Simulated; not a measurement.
# Cr4V2C4, r2SCAN: a self-consistent calculation at fixed positions

Program: an electronic-structure code (development build), plane waves with its own PAW datasets. The cell is a slab in vacuum. It was generated, and needn't be a real material.

## Input

Lengths are in Å, energies in eV and positions fractional. Keys for the starting density, mixing and convergence are left out.

```yaml
crystal:
  lattice:
    - [2.845556, 0.0, 0.0]
    - [1.422764, 4.69705, 0.0]
    - [0.0, 0.0, 16.641205]
  atoms:
    - { symbol: Cr, position: [0.146055, 0.706329, 0.108997] }
    - { symbol: Cr, position: [0.830202, 0.283743, 0.316562] }
    - { symbol: Cr, position: [0.854705, 0.277431, 0.166907] }
    - { symbol: Cr, position: [0.127021, 0.709471, 0.373019] }
    - { symbol: V, position: [0.396568, 0.197165, 0.037059] }
    - { symbol: V, position: [0.558636, 0.808766, 0.240355] }
    - { symbol: C, position: [0.766035, 0.480353, 0.034762] }
    - { symbol: C, position: [0.245665, 0.500431, 0.244161] }
    - { symbol: C, position: [0.510186, 0.992087, 0.142661] }
    - { symbol: C, position: [0.480646, 0.995266, 0.343054] }
kpoints:
  mp_grid: { grid: [7, 4, 1], shift: [0.0, 0.0, 0.0] }
magnetization:
  spin_polarized: false
scf:
  occupations: { method: fermi_dirac }
  lower_state_search: "off"
hamiltonian:
  pseudopotentials: { kind: paw }
  xc: r2scan
basis:
  ecutwfc: 500
```

## Result

- Free energy: -20367.2761 eV per cell, -2036.7276 eV per atom (its zero depends on the PAW datasets)
- Energy extrapolated to zero smearing: -20367.1222 eV per cell
- Valence electrons: 98
- k-points at the start of the run: 15
- Spin: not polarised

Electrons near each atom are the smooth valence density's integral over a sphere (radii in Å: Cr 1.40, V 1.40, C 1.06). The spheres may overlap, only waves up to 11 Å⁻¹ are summed, and the values aren't ionic charges.

| Atom | Electrons |
|---|---|
| Cr 1 | 14.00 |
| Cr 2 | 14.05 |
| Cr 3 | 14.22 |
| Cr 4 | 13.62 |
| V 5 | 12.82 |
| V 6 | 13.47 |
| C 7 | 3.80 |
| C 8 | 3.97 |
| C 9 | 4.29 |
| C 10 | 4.03 |

Long-wave Fourier components of the smooth valence density, as its integral over the cell times exp(-iG·r), in electrons:

| h k l | d, Å | Re | Im |
|---|---|---|---|
| 0 0 1 | 16.641 | 19.8 | -70.0 |
| 0 0 2 | 8.321 | -17.0 | -10.3 |
| 0 0 3 | 5.547 | 11.9 | -12.3 |
| 0 1 0 | 4.697 | -3.35 | -0.66 |
| 0 1 1 | 4.520 | 2.46 | -7.38 |
| 0 1 -1 | 4.520 | -2.33 | -11.5 |
| 0 0 4 | 4.160 | -12.2 | -15.0 |
| 0 1 2 | 4.090 | -5.30 | -4.20 |
| 0 1 -2 | 4.090 | 4.57 | -3.00 |
| 0 1 3 | 3.585 | 3.31 | -3.08 |
| 0 1 -3 | 3.585 | -5.25 | -7.25 |
| 0 0 5 | 3.328 | 0.05 | 7.35 |
| 0 1 4 | 3.114 | -3.16 | -8.60 |
| 0 1 -4 | 3.114 | 8.22 | -10.6 |

This state isn't known to be the ground state.
